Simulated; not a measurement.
# Mg4O4H4F4, PBE: a self-consistent calculation at fixed positions

Program: an electronic-structure code (development build), plane waves with its own PAW datasets. The cell matches entry 9015333 of the Crystallography Open Database, at 1.028 times its volume per atom.

## Input

Lengths are in Å, energies in eV and positions fractional. Keys for the starting density, mixing and convergence are left out.

```yaml
crystal:
  lattice:
    - [10.222469, 0.0, 0.0]
    - [0.0, 3.100375, 0.0]
    - [0.0, 0.0, 4.71873]
  atoms:
    - { symbol: Mg, position: [0.1322, 0.75, 0.5109] }
    - { symbol: Mg, position: [0.3678, 0.25, 0.0109] }
    - { symbol: Mg, position: [0.6322, 0.75, 0.9891] }
    - { symbol: Mg, position: [0.8678, 0.25, 0.4891] }
    - { symbol: O, position: [0.4517, 0.75, 0.7816] }
    - { symbol: O, position: [0.0483, 0.25, 0.2816] }
    - { symbol: O, position: [0.9517, 0.75, 0.7184] }
    - { symbol: O, position: [0.5483, 0.25, 0.2184] }
    - { symbol: H, position: [0.9247, 0.75, 0.916] }
    - { symbol: H, position: [0.5753, 0.25, 0.416] }
    - { symbol: H, position: [0.4247, 0.75, 0.584] }
    - { symbol: H, position: [0.0753, 0.25, 0.084] }
    - { symbol: F, position: [0.2047, 0.25, 0.7473] }
    - { symbol: F, position: [0.2953, 0.75, 0.2473] }
    - { symbol: F, position: [0.7047, 0.25, 0.7527] }
    - { symbol: F, position: [0.7953, 0.75, 0.2527] }
kpoints:
  mp_grid: { grid: [2, 6, 4], shift: [0.5, 0.0, 0.0] }
magnetization:
  spin_polarized: false
scf:
  occupations: { method: fermi_dirac, width: 0.062 }
  lower_state_search: "off"
hamiltonian:
  pseudopotentials: { kind: paw }
  xc: pbe
basis:
  ecutwfc: 420
```

## Result

- Free energy: -13279.4495 eV per cell, -829.9656 eV per atom (its zero depends on the PAW datasets)
- Energy extrapolated to zero smearing: -13279.4495 eV per cell
- Valence electrons: 96
- k-points at the start of the run: 12
- Spin: not polarised

Electrons near each atom are the smooth valence density's integral over a sphere (radii in Å: Mg 1.40, O 0.95, H 0.66, F 0.96). The spheres may overlap, only waves up to 11 Å⁻¹ are summed, and the values aren't ionic charges.

| Atom | Electrons |
|---|---|
| Mg 1 | 9.60 |
| Mg 2 | 9.60 |
| Mg 3 | 9.60 |
| Mg 4 | 9.60 |
| O 5 | 5.91 |
| O 6 | 5.91 |
| O 7 | 5.91 |
| O 8 | 5.91 |
| H 9 | 1.04 |
| H 10 | 1.04 |
| H 11 | 1.04 |
| H 12 | 1.04 |
| F 13 | 6.76 |
| F 14 | 6.76 |
| F 15 | 6.76 |
| F 16 | 6.76 |

Long-wave Fourier components of the smooth valence density, as its integral over the cell times exp(-iG·r), in electrons:

| h k l | d, Å | Re | Im |
|---|---|---|---|
| 2 0 0 | 5.111 | -4.80 | 0.00 |
| 1 0 1 | 4.284 | -23.8 | 0.00 |
| 1 0 -1 | 4.284 | -23.8 | 0.00 |
| 2 0 1 | 3.467 | 2.59 | 0.00 |
| 2 0 -1 | 3.467 | -2.59 | 0.00 |
| 3 0 1 | 2.763 | 20.2 | 0.00 |
| 3 0 -1 | 2.763 | 20.2 | 0.00 |
| 2 1 0 | 2.651 | 4.73 | 0.00 |
| 2 -1 0 | 2.651 | -4.73 | 0.00 |
| 0 1 1 | 2.591 | 1.45 | 0.00 |
| 0 1 -1 | 2.591 | -1.45 | 0.00 |
| 4 0 0 | 2.556 | -12.6 | 0.00 |
| 1 1 1 | 2.512 | -18.6 | 0.00 |
| 1 1 -1 | 2.512 | -18.6 | 0.00 |

This state isn't known to be the ground state.
